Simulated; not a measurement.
# Zn2As2Ca, r2SCAN: a self-consistent calculation at fixed positions

Program: an electronic-structure code (development build), plane waves with its own PAW datasets. The cell is a known structure type with other elements put in, then strained and with its atoms displaced. It was generated, and needn't be a real material.

## Input

Lengths are in Å, energies in eV and positions fractional. Keys for the starting density, mixing and convergence are left out.

```yaml
crystal:
  lattice:
    - [2.055628, 3.650221, -0.017554]
    - [-2.059896, 3.652685, 0.028179]
    - [-0.074732, 0.010025, 6.835113]
  atoms:
    - { symbol: Zn, position: [0.373038, 0.290411, 0.656551] }
    - { symbol: Zn, position: [0.685569, 0.694653, 0.392526] }
    - { symbol: As, position: [0.319242, 0.369553, 0.227373] }
    - { symbol: As, position: [0.684402, 0.643919, 0.792224] }
    - { symbol: Ca, position: [0.987952, 0.00612, 0.99256] }
kpoints:
  mp_grid: { grid: [5, 5, 3], shift: [0.0, 0.0, 0.0] }
magnetization:
  spin_polarized: false
scf:
  occupations: { method: fermi_dirac, width: 0.0121 }
  lower_state_search: "off"
hamiltonian:
  pseudopotentials: { kind: paw }
  xc: r2scan
basis:
  ecutwfc: 500
```

## Result

- Free energy: -18205.1924 eV per cell, -3641.0385 eV per atom (its zero depends on the PAW datasets)
- Energy extrapolated to zero smearing: -18205.1924 eV per cell
- Valence electrons: 64
- k-points at the start of the run: 38
- Spin: not polarised

Electrons near each atom are the smooth valence density's integral over a sphere (radii in Å: Zn 1.40, As 1.40, Ca 1.40). The spheres may overlap, only waves up to 11 Å⁻¹ are summed, and the values aren't ionic charges.

| Atom | Electrons |
|---|---|
| Zn 1 | 11.16 |
| Zn 2 | 11.09 |
| As 3 | 14.17 |
| As 4 | 14.31 |
| Ca 5 | 8.61 |

Long-wave Fourier components of the smooth valence density, as the integral over the cell of the density times exp(-iG·r), in electrons:

| h k l | d, Å | Re | Im |
|---|---|---|---|
| 0 0 1 | 6.834 | -0.52 | 2.27 |
| 1 1 0 | 3.651 | -14.7 | 2.34 |
| 0 1 0 | 3.587 | -13.7 | 0.12 |
| 1 0 0 | 3.583 | -12.9 | 2.46 |
| 0 0 2 | 3.417 | -15.3 | 3.56 |
| 1 1 1 | 3.224 | 20.3 | -0.72 |
| 1 1 -1 | 3.217 | 2.74 | 0.09 |
| 0 1 1 | 3.203 | 3.20 | 0.27 |
| 1 0 -1 | 3.197 | 18.8 | 1.16 |
| 1 0 1 | 3.151 | 1.54 | -3.47 |
| 0 1 -1 | 3.149 | 9.97 | -1.98 |
| 0 1 2 | 2.500 | -3.59 | 3.01 |
| 1 1 2 | 2.498 | 29.0 | -7.08 |
| 1 0 -2 | 2.495 | 30.8 | 2.95 |

This state isn't known to be the ground state.
